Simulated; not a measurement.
# B2Dy2, r2SCAN +U: a self-consistent calculation at fixed positions

Program: an electronic-structure code (development build), plane waves with its own PAW datasets. The cell is a known structure type with other elements put in, at an estimated volume. It was generated, and needn't be a real material.

## Input

Lengths are in Å, energies in eV and positions fractional. Keys for the starting density, mixing and convergence are left out.

```yaml
crystal:
  lattice:
    - [2.56279288, 5.12558576, 2.56279288]
    - [2.56279288, 0.0, 2.56279288]
    - [-2.56279288, 0.0, 2.56279288]
  atoms:
    - { symbol: B, position: [0.0, 0.5, 0.5] }
    - { symbol: B, position: [0.5, 0.5, 0.0] }
    - { symbol: Dy, position: [0.0, 0.0, 0.0], spin: 5.0 }
    - { symbol: Dy, position: [0.5, 0.0, 0.5], spin: -5.0 }
kpoints:
  mp_grid: { grid: [4, 6, 5], shift: [0.0, 0.5, 0.0] }
magnetization:
  spin_polarized: true
scf:
  occupations: { method: fermi_dirac }
hamiltonian:
  pseudopotentials: { kind: paw }
  xc: r2scan
  hubbard: { projectors: atomic, sites: [{ species: Dy, l: f, u_eff: 2.68 }] }
basis:
  ecutwfc: 500
```

## Result

- Free energy: -21547.7483 eV per cell, -5386.9371 eV per atom (its zero depends on the PAW datasets)
- Energy extrapolated to zero smearing: -21547.6852 eV per cell
- Valence electrons: 46
- k-points at the start of the run: 60 (the crystal's symmetry wasn't imposed)
- Spin: collinear
- Total spin moment of the cell: about 0.0 μB

Electrons near each atom are the smooth valence density's integral over a sphere (radii in Å: B 1.15, Dy 1.40). The spheres may overlap, only waves up to 11 Å⁻¹ are summed, and the values aren't ionic charges. The spin moments are the program's own, from other spheres that don't overlap.

| Atom | Electrons | Spin moment, μB |
|---|---|---|
| B 1 | 2.63 | 0.01 |
| B 2 | 2.63 | -0.01 |
| Dy 3 | 17.90 | 5.18 |
| Dy 4 | 17.90 | -5.18 |

Long-wave Fourier components of the smooth valence density, as its integral over the cell times exp(-iG·r), in electrons:

| h k l | d, Å | Re | Im |
|---|---|---|---|
| 0 1 0 | 2.959 | 22.0 | 0.00 |
| 1 0 1 | 2.959 | 22.0 | 0.00 |
| 1 0 -1 | 2.959 | 22.0 | 0.00 |
| 2 1 0 | 2.959 | 22.0 | 0.00 |
| 1 1 1 | 2.563 | 24.0 | 0.00 |
| 1 1 -1 | 2.563 | 24.0 | 0.00 |
| 2 0 0 | 2.563 | 24.0 | 0.00 |
| 3 1 1 | 1.812 | 15.4 | 0.00 |
| 0 0 2 | 1.812 | 15.3 | 0.00 |
| 1 -1 1 | 1.812 | 15.4 | 0.00 |
| 1 -1 -1 | 1.812 | 15.4 | 0.00 |
| 2 2 0 | 1.812 | 15.3 | 0.00 |
| 3 1 -1 | 1.812 | 15.4 | 0.00 |
| 1 1 2 | 1.621 | 0.07 | 0.00 |

This state isn't known to be the ground state. An open f shell has many self-consistent states, and a run often ends in a higher one.
